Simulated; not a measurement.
# La2AsSbPd4, r2SCAN: a self-consistent calculation at fixed positions

Program: an electronic-structure code (development build), plane waves with its own PAW datasets. The cell is a crystal's, with a point defect. It was generated, and needn't be a real material.

## Input

Lengths are in Å, energies in eV and positions fractional. Keys for the starting density, mixing and convergence are left out.

```yaml
crystal:
  lattice:
    - [2.266806, 3.951191, -0.00611]
    - [-2.264072, 3.949613, 0.004778]
    - [-0.021927, -0.001549, 9.164574]
  atoms:
    - { symbol: La, position: [0.320053, 0.31029, 0.233287] }
    - { symbol: La, position: [0.628213, 0.694836, 0.733308] }
    - { symbol: As, position: [0.033626, 0.014689, 0.992044] }
    - { symbol: Sb, position: [0.988174, 0.989872, 0.50855] }
    - { symbol: Pd, position: [0.342167, 0.300497, 0.596538] }
    - { symbol: Pd, position: [0.63707, 0.665069, 0.095274] }
    - { symbol: Pd, position: [0.314979, 0.348437, 0.931478] }
    - { symbol: Pd, position: [0.659704, 0.659084, 0.42009] }
kpoints:
  mp_grid: { grid: [5, 5, 2], shift: [0.5, 0.0, 0.0] }
magnetization:
  spin_polarized: false
scf:
  occupations: { method: fermi_dirac }
  lower_state_search: "off"
hamiltonian:
  pseudopotentials: { kind: paw }
  xc: r2scan
basis:
  ecutwfc: 500
```

## Result

- Free energy: -51842.6519 eV per cell, -6480.3315 eV per atom (its zero depends on the PAW datasets)
- Energy extrapolated to zero smearing: -51842.5974 eV per cell
- Valence electrons: 124
- k-points at the start of the run: 26
- Spin: not polarised

Electrons near each atom are the smooth valence density's integral over a sphere (radii in Å: La 1.40, As 1.40, Sb 1.40, Pd 1.40). The spheres may overlap, only waves up to 11 Å⁻¹ are summed, and the values aren't ionic charges.

| Atom | Electrons |
|---|---|
| La 1 | 8.29 |
| La 2 | 8.31 |
| As 3 | 14.15 |
| Sb 4 | 13.33 |
| Pd 5 | 17.53 |
| Pd 6 | 17.43 |
| Pd 7 | 17.43 |
| Pd 8 | 17.47 |

Long-wave Fourier components of the smooth valence density, as its integral over the cell times exp(-iG·r), in electrons:

| h k l | d, Å | Re | Im |
|---|---|---|---|
| 0 0 1 | 9.165 | 0.89 | 0.48 |
| 0 0 2 | 4.582 | 38.8 | -6.83 |
| 1 1 0 | 3.950 | -10.9 | -6.05 |
| 1 0 0 | 3.932 | -13.9 | -4.84 |
| 0 1 0 | 3.929 | -8.59 | -1.19 |
| 1 1 -1 | 3.628 | 17.4 | -1.66 |
| 1 1 1 | 3.627 | -12.6 | -2.03 |
| 1 0 -1 | 3.619 | -12.8 | -9.17 |
| 0 1 1 | 3.616 | 11.9 | 0.41 |
| 1 0 1 | 3.607 | 15.3 | -5.78 |
| 0 1 -1 | 3.606 | -15.7 | -5.54 |
| 0 0 3 | 3.055 | 3.94 | 2.45 |
| 1 1 -2 | 2.993 | 12.2 | -3.66 |
| 1 1 2 | 2.991 | 12.0 | 1.41 |

This state isn't known to be the ground state.
